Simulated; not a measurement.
# F6FeSn, a composed functional: a self-consistent calculation at fixed positions

Program: an electronic-structure code (development build), plane waves with its own PAW datasets. The cell matches entry 1537432 of the Crystallography Open Database, at 1.017 times its volume per atom.

## Input

Lengths are in Å, energies in eV and positions fractional. Keys for the starting density, mixing and convergence are left out.

```yaml
crystal:
  lattice:
    - [2.64949662, 1.52968964, 4.71345952]
    - [-2.64949662, 1.52968964, 4.71345952]
    - [0.0, -3.05937928, 4.71345952]
  atoms:
    - { symbol: F, position: [0.421, 0.809, 0.019] }
    - { symbol: F, position: [0.019, 0.421, 0.809] }
    - { symbol: F, position: [0.809, 0.019, 0.421] }
    - { symbol: F, position: [0.579, 0.191, 0.981] }
    - { symbol: F, position: [0.981, 0.579, 0.191] }
    - { symbol: F, position: [0.191, 0.981, 0.579] }
    - { symbol: Fe, position: [0.5, 0.5, 0.5] }
    - { symbol: Sn, position: [0.0, 0.0, 0.0] }
kpoints:
  mp_grid: { grid: [4, 4, 4], shift: [0.0, 0.0, 0.0] }
magnetization:
  spin_polarized: false
scf:
  occupations: { method: gaussian, width: 0.0257 }
  lower_state_search: "off"
hamiltonian:
  pseudopotentials: { kind: paw }
  xc: { exchange: b88, correlation: pbe }
basis:
  ecutwfc: 420
```

## Result

- Free energy: -15387.4680 eV per cell, -1923.4335 eV per atom (its zero depends on the PAW datasets)
- Energy extrapolated to zero smearing: -15387.4680 eV per cell
- Valence electrons: 72
- k-points at the start of the run: 14
- Spin: not polarised

Electrons near each atom are the smooth valence density's integral over a sphere (radii in Å: F 0.96, Fe 1.40, Sn 1.40). The spheres may overlap, only waves up to 11 Å⁻¹ are summed, and the values aren't ionic charges.

| Atom | Electrons |
|---|---|
| F 1 | 6.67 |
| F 2 | 6.67 |
| F 3 | 6.67 |
| F 4 | 6.67 |
| F 5 | 6.67 |
| F 6 | 6.67 |
| Fe 7 | 14.55 |
| Sn 8 | 12.61 |

Long-wave Fourier components of the smooth valence density, as its integral over the cell times exp(-iG·r), in electrons:

| h k l | d, Å | Re | Im |
|---|---|---|---|
| 1 1 1 | 4.713 | -2.65 | 0.00 |
| 0 1 0 | 4.365 | 3.03 | 0.00 |
| 1 0 0 | 4.365 | 3.03 | 0.00 |
| 0 0 1 | 4.365 | 3.03 | 0.00 |
| 1 1 0 | 3.849 | 17.9 | 0.00 |
| 0 1 1 | 3.849 | 17.9 | 0.00 |
| 1 0 1 | 3.849 | 17.9 | 0.00 |
| 1 2 1 | 2.800 | 22.0 | 0.00 |
| 2 1 1 | 2.800 | 22.0 | 0.00 |
| 1 1 2 | 2.800 | 22.0 | 0.00 |
| 1 -1 0 | 2.650 | 4.28 | 0.00 |
| 0 1 -1 | 2.650 | 4.28 | 0.00 |
| 1 0 -1 | 2.650 | 4.28 | 0.00 |
| 2 2 1 | 2.408 | -7.87 | 0.00 |

This state isn't known to be the ground state.
